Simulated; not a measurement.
# Rb2Ti2O4F, a composed functional: a self-consistent calculation at fixed positions

Program: an electronic-structure code (development build), plane waves with its own PAW datasets. The cell is a crystal's, with a point defect. It was generated, and needn't be a real material.

## Input

Lengths are in Å, energies in eV and positions fractional. Keys for the starting density, mixing and convergence are left out.

```yaml
crystal:
  lattice:
    - [0.031551, 3.734024, -0.011444]
    - [5.674526, -1.820171, -0.105632]
    - [1.392932, 0.031015, -6.972247]
  atoms:
    - { symbol: Rb, position: [0.603677, 0.213557, 0.172702] }
    - { symbol: Rb, position: [0.425628, 0.796696, 0.84241] }
    - { symbol: Ti, position: [0.883635, 0.698659, 0.415284] }
    - { symbol: Ti, position: [0.121403, 0.287642, 0.574753] }
    - { symbol: O, position: [0.645572, 0.334326, 0.498701] }
    - { symbol: O, position: [0.321075, 0.653132, 0.482641] }
    - { symbol: O, position: [0.009934, 0.003398, 0.499843] }
    - { symbol: O, position: [0.891888, 0.759532, 0.155304] }
    - { symbol: F, position: [0.144222, 0.250016, 0.832538] }
kpoints:
  mp_grid: { grid: [5, 3, 3], shift: [0.0, 0.0, 0.0] }
magnetization:
  spin_polarized: false
scf:
  occupations: { method: fermi_dirac }
  lower_state_search: "off"
hamiltonian:
  pseudopotentials: { kind: paw }
  xc: { exchange: { rpw86: 0.63, slater: 0.37 }, correlation: pbesol }
basis:
  ecutwfc: 420
```

## Result

- Free energy: -14547.6600 eV per cell, -1616.4067 eV per atom (its zero depends on the PAW datasets)
- Energy extrapolated to zero smearing: -14547.5816 eV per cell
- Valence electrons: 73
- k-points at the start of the run: 23
- Spin: not polarised

Electrons near each atom are the smooth valence density's integral over a sphere (radii in Å: Rb 1.40, Ti 1.40, O 0.95, F 0.96). The spheres may overlap, only waves up to 11 Å⁻¹ are summed, and the values aren't ionic charges.

| Atom | Electrons |
|---|---|
| Rb 1 | 7.49 |
| Rb 2 | 7.47 |
| Ti 3 | 12.24 |
| Ti 4 | 12.31 |
| O 5 | 5.76 |
| O 6 | 5.78 |
| O 7 | 5.72 |
| O 8 | 5.60 |
| F 9 | 6.72 |

Long-wave Fourier components of the smooth valence density, as its integral over the cell times exp(-iG·r), in electrons:

| h k l | d, Å | Re | Im |
|---|---|---|---|
| 0 0 1 | 6.944 | -21.7 | -0.68 |
| 0 1 0 | 5.558 | -1.92 | -1.54 |
| 0 1 1 | 4.881 | 15.6 | 2.14 |
| 0 1 -1 | 3.945 | -2.72 | 0.32 |
| 1 0 0 | 3.556 | 10.7 | -1.77 |
| 1 -1 0 | 3.523 | 8.53 | -0.53 |
| 0 0 2 | 3.472 | 13.8 | 2.47 |
| 0 1 2 | 3.278 | -15.3 | -0.65 |
| 1 0 1 | 3.264 | 5.44 | 0.39 |
| 1 -1 -1 | 3.225 | 11.5 | -1.34 |
| 1 0 -1 | 3.074 | -23.8 | 1.01 |
| 1 -1 1 | 3.065 | -22.4 | 2.92 |
| 0 2 1 | 2.796 | -5.78 | 1.37 |
| 0 2 0 | 2.779 | -26.8 | -0.54 |

This state isn't known to be the ground state.
